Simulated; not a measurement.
# HgLa, r2SCAN: a self-consistent calculation at fixed positions

Program: an electronic-structure code (development build), plane waves with its own PAW datasets. The cell is a known structure type with other elements put in, at an estimated volume. It was generated, and needn't be a real material.

## Input

Lengths are in Å, energies in eV and positions fractional. Keys for the starting density, mixing and convergence are left out.

```yaml
crystal:
  lattice:
    - [3.810353, 0.0, 0.0]
    - [0.0, 3.810353, 0.0]
    - [0.0, 0.0, 3.810353]
  atoms:
    - { symbol: Hg, position: [0.0, 0.0, 0.0] }
    - { symbol: La, position: [0.5, 0.5, 0.5] }
kpoints:
  mp_grid: { grid: [5, 5, 5], shift: [0.0, 0.0, 0.0] }
magnetization:
  spin_polarized: false
scf:
  occupations: { method: fermi_dirac }
  lower_state_search: "off"
hamiltonian:
  pseudopotentials: { kind: paw }
  xc: r2scan
basis:
  ecutwfc: 500
```

## Result

- Free energy: -20093.6582 eV per cell, -10046.8291 eV per atom (its zero depends on the PAW datasets)
- Energy extrapolated to zero smearing: -20093.6322 eV per cell
- Valence electrons: 31
- k-points at the start of the run: 10
- Spin: not polarised

Electrons near each atom are the smooth valence density's integral over a sphere (radii in Å: Hg 1.40, La 1.40). The spheres may overlap, only waves up to 11 Å⁻¹ are summed, and the values aren't ionic charges.

| Atom | Electrons |
|---|---|
| Hg 1 | 18.73 |
| La 2 | 8.22 |

Long-wave Fourier components of the smooth valence density, as its integral over the cell times exp(-iG·r), in electrons:

| h k l | d, Å | Re | Im |
|---|---|---|---|
| 0 0 1 | 3.810 | 9.25 | 0.00 |
| 0 1 0 | 3.810 | 9.25 | 0.00 |
| 1 0 0 | 3.810 | 9.25 | 0.00 |
| 0 1 1 | 2.694 | 14.5 | 0.00 |
| 0 1 -1 | 2.694 | 14.5 | 0.00 |
| 1 0 1 | 2.694 | 14.5 | 0.00 |
| 1 0 -1 | 2.694 | 14.5 | 0.00 |
| 1 1 0 | 2.694 | 14.5 | 0.00 |
| 1 -1 0 | 2.694 | 14.5 | 0.00 |
| 1 1 1 | 2.200 | 6.79 | 0.00 |
| 1 1 -1 | 2.200 | 6.79 | 0.00 |
| 1 -1 1 | 2.200 | 6.79 | 0.00 |
| 1 -1 -1 | 2.200 | 6.79 | 0.00 |
| 0 0 2 | 1.905 | 8.23 | 0.00 |

This state isn't known to be the ground state.
